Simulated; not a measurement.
# Au2Sr2Bi2, PBE: a self-consistent calculation at fixed positions

Program: an electronic-structure code (development build), plane waves with its own PAW datasets. The cell is a known structure type with other elements put in, at an estimated volume. It was generated, and needn't be a real material.

## Input

Lengths are in Å, energies in eV and positions fractional. Keys for the starting density, mixing and convergence are left out.

```yaml
crystal:
  lattice:
    - [2.409593, 4.173537, 0.0]
    - [-2.409593, 4.173537, 0.0]
    - [0.0, 0.0, 8.969958]
  atoms:
    - { symbol: Au, position: [0.0, 0.0, 0.0] }
    - { symbol: Au, position: [0.0, 0.0, 0.5] }
    - { symbol: Sr, position: [0.3333, 0.3334, 0.25] }
    - { symbol: Sr, position: [0.6666, 0.6667, 0.75] }
    - { symbol: Bi, position: [0.3333, 0.3334, 0.75] }
    - { symbol: Bi, position: [0.6666, 0.6667, 0.25] }
kpoints:
  mp_grid: { grid: [4, 4, 2], shift: [0.0, 0.0, 0.5] }
magnetization:
  spin_polarized: false
scf:
  occupations: { method: fermi_dirac }
  lower_state_search: "off"
hamiltonian:
  pseudopotentials: { kind: paw }
  xc: pbe
basis:
  ecutwfc: 420
```

## Result

- Free energy: -58178.2669 eV per cell, -9696.3778 eV per atom (its zero depends on the PAW datasets)
- Energy extrapolated to zero smearing: -58178.2028 eV per cell
- Valence electrons: 88
- k-points at the start of the run: 7
- Spin: not polarised

Electrons near each atom are the smooth valence density's integral over a sphere (radii in Å: Au 1.40, Sr 1.40, Bi 1.40). The spheres may overlap, only waves up to 11 Å⁻¹ are summed, and the values aren't ionic charges.

| Atom | Electrons |
|---|---|
| Au 1 | 17.65 |
| Au 2 | 17.65 |
| Sr 3 | 8.29 |
| Sr 4 | 8.29 |
| Bi 5 | 13.03 |
| Bi 6 | 13.03 |

Long-wave Fourier components of the smooth valence density, as its integral over the cell times exp(-iG·r), in electrons:

| h k l | d, Å | Re | Im |
|---|---|---|---|
| 0 0 2 | 4.485 | -5.17 | 0.00 |
| 0 1 0 | 4.173 | 12.6 | 0.01 |
| 1 0 0 | 4.173 | 12.6 | -0.01 |
| 1 1 0 | 4.173 | 12.6 | 0.00 |
| 0 1 1 | 3.784 | 6.87 | 0.00 |
| 0 1 -1 | 3.784 | -6.87 | 0.00 |
| 1 0 1 | 3.784 | 6.87 | 0.00 |
| 1 0 -1 | 3.784 | -6.87 | 0.00 |
| 1 1 1 | 3.784 | -6.87 | 0.00 |
| 1 1 -1 | 3.784 | 6.87 | 0.00 |
| 0 1 2 | 3.055 | 36.6 | 0.00 |
| 0 1 -2 | 3.055 | 36.6 | 0.00 |
| 1 0 2 | 3.055 | 36.6 | 0.00 |
| 1 0 -2 | 3.055 | 36.6 | 0.00 |

This state isn't known to be the ground state.
